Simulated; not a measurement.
# Sr2H2Br2, PBE: a self-consistent calculation at fixed positions

Program: an electronic-structure code (development build), plane waves with its own PAW datasets. The cell is a known structure type with other elements put in, then strained and with its atoms displaced. It was generated, and needn't be a real material.

## Input

Lengths are in Å, energies in eV and positions fractional. Keys for the starting density, mixing and convergence are left out.

```yaml
crystal:
  lattice:
    - [4.185239, 0.036544, -0.087064]
    - [0.036544, 4.141346, -0.066675]
    - [-0.155114, -0.118788, 7.391779]
  atoms:
    - { symbol: Sr, position: [0.003775, 0.513136, 0.153536] }
    - { symbol: Sr, position: [0.574901, 0.00015, 0.868083] }
    - { symbol: H, position: [0.979116, 0.986441, 0.997088] }
    - { symbol: H, position: [0.479123, 0.472165, 0.008497] }
    - { symbol: Br, position: [0.008656, 0.510294, 0.696559] }
    - { symbol: Br, position: [0.490067, 0.99871, 0.294301] }
kpoints:
  mp_grid: { grid: [4, 4, 3], shift: [0.0, 0.0, 0.5] }
magnetization:
  spin_polarized: false
scf:
  occupations: { method: fermi_dirac }
  lower_state_search: "off"
hamiltonian:
  pseudopotentials: { kind: paw }
  xc: pbe
basis:
  ecutwfc: 420
```

## Result

- Free energy: -12693.6478 eV per cell, -2115.6080 eV per atom (its zero depends on the PAW datasets)
- Energy extrapolated to zero smearing: -12693.6478 eV per cell
- Valence electrons: 36
- k-points at the start of the run: 26
- Spin: not polarised

Electrons near each atom are the smooth valence density's integral over a sphere (radii in Å: Sr 1.40, H 0.66, Br 1.40). The spheres may overlap, only waves up to 11 Å⁻¹ are summed, and the values aren't ionic charges.

| Atom | Electrons |
|---|---|
| Sr 1 | 8.10 |
| Sr 2 | 8.18 |
| H 3 | 0.74 |
| H 4 | 0.70 |
| Br 5 | 6.13 |
| Br 6 | 6.15 |

Long-wave Fourier components of the smooth valence density, as the integral over the cell of the density times exp(-iG·r), in electrons:

| h k l | d, Å | Re | Im |
|---|---|---|---|
| 0 0 1 | 7.384 | 8.91 | -0.83 |
| 1 0 0 | 4.182 | 0.68 | 2.21 |
| 0 1 0 | 4.139 | 0.06 | 0.76 |
| 1 0 -1 | 3.705 | 1.68 | 2.65 |
| 0 0 2 | 3.692 | -7.05 | -0.13 |
| 0 1 -1 | 3.660 | 0.69 | -1.32 |
| 1 0 1 | 3.576 | -2.42 | 0.87 |
| 0 1 1 | 3.563 | 0.99 | 1.54 |
| 1 1 0 | 2.967 | -12.6 | 3.08 |
| 1 -1 0 | 2.918 | -12.2 | 1.57 |
| 1 0 -2 | 2.826 | 1.05 | 10.9 |
| 1 1 -1 | 2.804 | -0.49 | 1.22 |
| 0 1 -2 | 2.800 | 0.57 | -11.6 |
| 1 -1 -1 | 2.720 | -0.23 | 0.48 |

This state isn't known to be the ground state.
